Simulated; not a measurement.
# SrGeO3, r2SCAN: a self-consistent calculation at fixed positions

Program: an electronic-structure code (development build), plane waves with its own PAW datasets. The cell matches entry 1551295 of the Crystallography Open Database, at 0.988 times its volume per atom.

## Input

Lengths are in Å, energies in eV and positions fractional. Keys for the starting density, mixing and convergence are left out.

```yaml
crystal:
  lattice:
    - [3.776868, 0.0, 0.0]
    - [0.0, 3.776868, 0.0]
    - [0.0, 0.0, 3.776868]
  atoms:
    - { symbol: Sr, position: [0.0, 0.0, 0.0], spin: 0.2 }
    - { symbol: Ge, position: [0.5, 0.5, 0.5], spin: 0.2 }
    - { symbol: O, position: [0.0, 0.5, 0.5], spin: 0.2 }
    - { symbol: O, position: [0.5, 0.0, 0.5], spin: 0.2 }
    - { symbol: O, position: [0.5, 0.5, 0.0], spin: 0.2 }
kpoints:
  mp_grid: { grid: [5, 5, 5], shift: [0.0, 0.0, 0.0] }
magnetization:
  spin_polarized: true
scf:
  occupations: { method: fermi_dirac, width: 0.0444 }
hamiltonian:
  pseudopotentials: { kind: paw }
  xc: r2scan
basis:
  ecutwfc: 500
total_charge: 1.0
```

## Result

- Free energy: -9578.3238 eV per cell, -1915.6648 eV per atom (its zero depends on the PAW datasets)
- Energy extrapolated to zero smearing: -9578.3128 eV per cell
- Valence electrons: 41
- k-points at the start of the run: 10
- Spin: collinear
- Total spin moment of the cell: about 1.0 μB

Electrons near each atom are the smooth valence density's integral over a sphere (radii in Å: Sr 1.40, Ge 1.40, O 0.95). The spheres may overlap, only waves up to 11 Å⁻¹ are summed, and the values aren't ionic charges. The spin moments are the program's own, from other spheres that don't overlap.

| Atom | Electrons | Spin moment, μB |
|---|---|---|
| Sr 1 | 8.03 | 0.00 |
| Ge 2 | 14.32 | -0.01 |
| O 3 | 5.68 | 0.31 |
| O 4 | 5.68 | 0.31 |
| O 5 | 5.68 | 0.31 |

Long-wave Fourier components of the smooth valence density, as its integral over the cell times exp(-iG·r), in electrons:

| h k l | d, Å | Re | Im |
|---|---|---|---|
| 0 0 1 | 3.777 | -9.62 | 0.00 |
| 0 1 0 | 3.777 | -9.62 | 0.00 |
| 1 0 0 | 3.777 | -9.62 | 0.00 |
| 0 1 1 | 2.671 | 8.71 | 0.00 |
| 0 1 -1 | 2.671 | 8.71 | 0.00 |
| 1 0 1 | 2.671 | 8.71 | 0.00 |
| 1 0 -1 | 2.671 | 8.71 | 0.00 |
| 1 1 0 | 2.671 | 8.71 | 0.00 |
| 1 -1 0 | 2.671 | 8.71 | 0.00 |
| 1 1 1 | 2.181 | 5.14 | 0.00 |
| 1 1 -1 | 2.181 | 5.14 | 0.00 |
| 1 -1 1 | 2.181 | 5.14 | 0.00 |
| 1 -1 -1 | 2.181 | 5.14 | 0.00 |
| 0 0 2 | 1.888 | 17.3 | 0.00 |

A later search on this cell and these settings reached a state 1.4 meV per atom lower, so the state above isn't the ground state.
